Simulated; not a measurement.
# WCl6, PBE: a self-consistent calculation at fixed positions

Program: an electronic-structure code (development build), plane waves with its own PAW datasets. The system is an isolated atom, molecule or cluster in a periodic box.

## Input

Lengths are in Å, energies in eV and positions fractional. Keys for the starting density, mixing and convergence are left out.

```yaml
crystal:
  lattice:
    - [14.91122, 0.0, 0.0]
    - [0.0, 15.053893, 0.0]
    - [0.0, 0.0, 14.984897]
  atoms:
    - { symbol: W, position: [0.499736545, 0.508538442, 0.506368087] }
    - { symbol: Cl, position: [0.672496639, 0.483870328, 0.458595285] }
    - { symbol: Cl, position: [0.521328588, 0.675600555, 0.490503311] }
    - { symbol: Cl, position: [0.327503361, 0.527849356, 0.542873453] }
    - { symbol: Cl, position: [0.482447242, 0.324399445, 0.504193426] }
    - { symbol: Cl, position: [0.55521733, 0.505472774, 0.674106906] }
    - { symbol: Cl, position: [0.468845424, 0.504202902, 0.325893094] }
kpoints:
  mp_grid: { grid: [1, 1, 1], shift: [0.0, 0.0, 0.0] }
magnetization:
  spin_polarized: false
scf:
  occupations: { method: fermi_dirac }
  lower_state_search: "off"
hamiltonian:
  pseudopotentials: { kind: paw }
  xc: pbe
basis:
  ecutwfc: 420
```

## Result

- Free energy: -16863.0155 eV per cell, -2409.0022 eV per atom (its zero depends on the PAW datasets)
- Energy extrapolated to zero smearing: -16862.9929 eV per cell
- Valence electrons: 56
- k-points at the start of the run: 1
- Spin: not polarised

Electrons near each atom are the smooth valence density's integral over a sphere (radii in Å: W 1.40, Cl 1.28). The spheres may overlap, only waves up to 11 Å⁻¹ are summed, and the values aren't ionic charges.

| Atom | Electrons |
|---|---|
| W 1 | 11.48 |
| Cl 2 | 6.00 |
| Cl 3 | 6.03 |
| Cl 4 | 6.01 |
| Cl 5 | 5.99 |
| Cl 6 | 6.01 |
| Cl 7 | 5.99 |

Long-wave Fourier components of the smooth valence density, as its integral over the cell times exp(-iG·r), in electrons:

| h k l | d, Å | Re | Im |
|---|---|---|---|
| 0 1 0 | 15.054 | -46.6 | 1.56 |
| 0 0 1 | 14.985 | -46.4 | 0.32 |
| 1 0 0 | 14.911 | -46.4 | 1.14 |
| 0 1 1 | 10.620 | 37.6 | -1.67 |
| 0 1 -1 | 10.620 | 37.6 | -0.86 |
| 1 1 0 | 10.594 | 37.8 | -2.31 |
| 1 -1 0 | 10.594 | 37.6 | 0.13 |
| 1 0 1 | 10.570 | 37.8 | -0.66 |
| 1 0 -1 | 10.570 | 37.9 | -0.56 |
| 1 1 1 | 8.650 | -29.9 | 1.74 |
| 1 1 -1 | 8.650 | -29.6 | 1.34 |
| 1 -1 1 | 8.650 | -29.3 | -0.29 |
| 1 -1 -1 | 8.650 | -29.8 | -0.50 |
| 0 2 0 | 7.527 | 29.1 | -2.90 |

This state isn't known to be the ground state.
